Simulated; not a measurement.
# K2Pb2Au2, PBE: a self-consistent calculation at fixed positions

Program: an electronic-structure code (development build), plane waves with its own PAW datasets. The cell is a known structure type with other elements put in, then strained and with its atoms displaced. It was generated, and needn't be a real material.

## Input

Lengths are in Å, energies in eV and positions fractional. Keys for the starting density, mixing and convergence are left out.

```yaml
crystal:
  lattice:
    - [3.337473, 4.220069, -0.046402]
    - [3.253891, -4.153114, 0.053329]
    - [-0.007116, 0.082077, -6.811809]
  atoms:
    - { symbol: K, position: [0.373222, 0.633516, 0.735994] }
    - { symbol: K, position: [0.645671, 0.338621, 0.257036] }
    - { symbol: Pb, position: [0.812206, 0.251201, 0.73184] }
    - { symbol: Pb, position: [0.23274, 0.77331, 0.252354] }
    - { symbol: Au, position: [0.010713, 0.999774, 0.994955] }
    - { symbol: Au, position: [0.000184, 0.977037, 0.521519] }
kpoints:
  mp_grid: { grid: [4, 4, 3], shift: [0.0, 0.0, 0.0] }
magnetization:
  spin_polarized: false
scf:
  occupations: { method: fermi_dirac }
  lower_state_search: "off"
hamiltonian:
  pseudopotentials: { kind: paw }
  xc: pbe
basis:
  ecutwfc: 420
```

## Result

- Free energy: -53185.9243 eV per cell, -8864.3207 eV per atom (its zero depends on the PAW datasets)
- Energy extrapolated to zero smearing: -53185.8642 eV per cell
- Valence electrons: 84
- k-points at the start of the run: 26
- Spin: not polarised

Electrons near each atom are the smooth valence density's integral over a sphere (radii in Å: K 1.40, Pb 1.40, Au 1.40). The spheres may overlap, only waves up to 11 Å⁻¹ are summed, and the values aren't ionic charges.

| Atom | Electrons |
|---|---|
| K 1 | 7.87 |
| K 2 | 7.86 |
| Pb 3 | 12.27 |
| Pb 4 | 12.18 |
| Au 5 | 17.87 |
| Au 6 | 18.03 |

Long-wave Fourier components of the smooth valence density, as its integral over the cell times exp(-iG·r), in electrons:

| h k l | d, Å | Re | Im |
|---|---|---|---|
| 0 0 1 | 6.810 | -2.42 | 2.77 |
| 1 0 0 | 5.229 | 28.3 | -1.31 |
| 0 1 0 | 5.128 | 24.9 | 1.48 |
| 1 -1 0 | 4.185 | 7.91 | -1.55 |
| 1 0 1 | 4.174 | -8.95 | 2.84 |
| 0 1 -1 | 4.130 | -8.21 | -1.27 |
| 1 0 -1 | 4.122 | 9.32 | -6.17 |
| 0 1 1 | 4.064 | 9.67 | -1.25 |
| 1 -1 1 | 3.604 | -14.8 | 4.67 |
| 1 -1 -1 | 3.528 | 17.4 | -3.84 |
| 0 0 2 | 3.405 | -2.11 | -4.79 |
| 1 1 0 | 3.295 | 51.7 | -2.28 |
| 1 1 -1 | 2.969 | -4.43 | -3.38 |
| 1 1 1 | 2.963 | 1.74 | -0.77 |

This state isn't known to be the ground state.
